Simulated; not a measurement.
# NEr3InCeB6, PBE: a self-consistent calculation at fixed positions

Program: an electronic-structure code (development build), plane waves with its own PAW datasets. The cell is a stack of two films. It was generated, and needn't be a real material.

## Input

Lengths are in Å, energies in eV and positions fractional. Keys for the starting density, mixing and convergence are left out.

```yaml
crystal:
  lattice:
    - [4.454227, 0.019336, 0.02819]
    - [0.019336, 4.425352, 0.005272]
    - [0.061943, 0.011583, 9.740906]
  atoms:
    - { symbol: "N", position: [0.574289, 0.839203, 0.145312] }
    - { symbol: Er, position: [0.592287, 0.824656, 0.418813] }
    - { symbol: Er, position: [0.074359, 0.821053, 0.138063] }
    - { symbol: Er, position: [0.583283, 0.319155, 0.140668] }
    - { symbol: In, position: [0.054929, 0.332429, 0.411841] }
    - { symbol: Ce, position: [0.449551, 0.786176, 0.854862] }
    - { symbol: B, position: [0.258041, 0.290629, 0.654909] }
    - { symbol: B, position: [0.62919, 0.257996, 0.665049] }
    - { symbol: B, position: [0.950741, 0.581964, 0.660787] }
    - { symbol: B, position: [0.955278, 0.968906, 0.670898] }
    - { symbol: B, position: [0.975621, 0.287515, 0.780519] }
    - { symbol: B, position: [0.958407, 0.315592, 0.933868] }
kpoints:
  mp_grid: { grid: [4, 4, 2], shift: [0.5, 0.0, 0.5] }
magnetization:
  spin_polarized: false
scf:
  occupations: { method: fermi_dirac }
  lower_state_search: "off"
hamiltonian:
  pseudopotentials: { kind: paw }
  xc: pbe
basis:
  ecutwfc: 420
```

## Result

- Free energy: -49753.5380 eV per cell, -4146.1282 eV per atom (its zero depends on the PAW datasets)
- Energy extrapolated to zero smearing: -49752.7050 eV per cell
- Valence electrons: 114
- k-points at the start of the run: 16
- Spin: not polarised

Electrons near each atom are the smooth valence density's integral over a sphere (radii in Å: N 1.02, Er 1.40, In 1.40, Ce 1.40, B 1.15). The spheres may overlap, only waves up to 11 Å⁻¹ are summed, and the values aren't ionic charges.

| Atom | Electrons |
|---|---|
| N 1 | 4.94 |
| Er 2 | 19.98 |
| Er 3 | 20.27 |
| Er 4 | 20.32 |
| In 5 | 11.57 |
| Ce 6 | 9.25 |
| B 7 | 3.13 |
| B 8 | 2.94 |
| B 9 | 3.04 |
| B 10 | 3.01 |
| B 11 | 3.62 |
| B 12 | 2.88 |

Long-wave Fourier components of the smooth valence density, as its integral over the cell times exp(-iG·r), in electrons:

| h k l | d, Å | Re | Im |
|---|---|---|---|
| 0 0 1 | 9.740 | 5.05 | -30.7 |
| 0 0 2 | 4.870 | -0.14 | -13.1 |
| 1 0 0 | 4.454 | -9.19 | 8.47 |
| 0 1 0 | 4.425 | 5.48 | 11.2 |
| 1 0 1 | 4.070 | 5.91 | -0.12 |
| 0 1 1 | 4.032 | 4.42 | -3.67 |
| 1 0 -1 | 4.031 | -5.49 | -9.49 |
| 0 1 -1 | 4.025 | -6.03 | 2.26 |
| 1 0 2 | 3.308 | -2.95 | -3.43 |
| 0 1 2 | 3.279 | -6.24 | 4.61 |
| 0 1 -2 | 3.271 | 8.30 | 2.55 |
| 1 0 -2 | 3.266 | -1.26 | 8.38 |
| 0 0 3 | 3.247 | -28.7 | -37.2 |
| 1 1 0 | 3.153 | 1.70 | -2.10 |

This state isn't known to be the ground state.
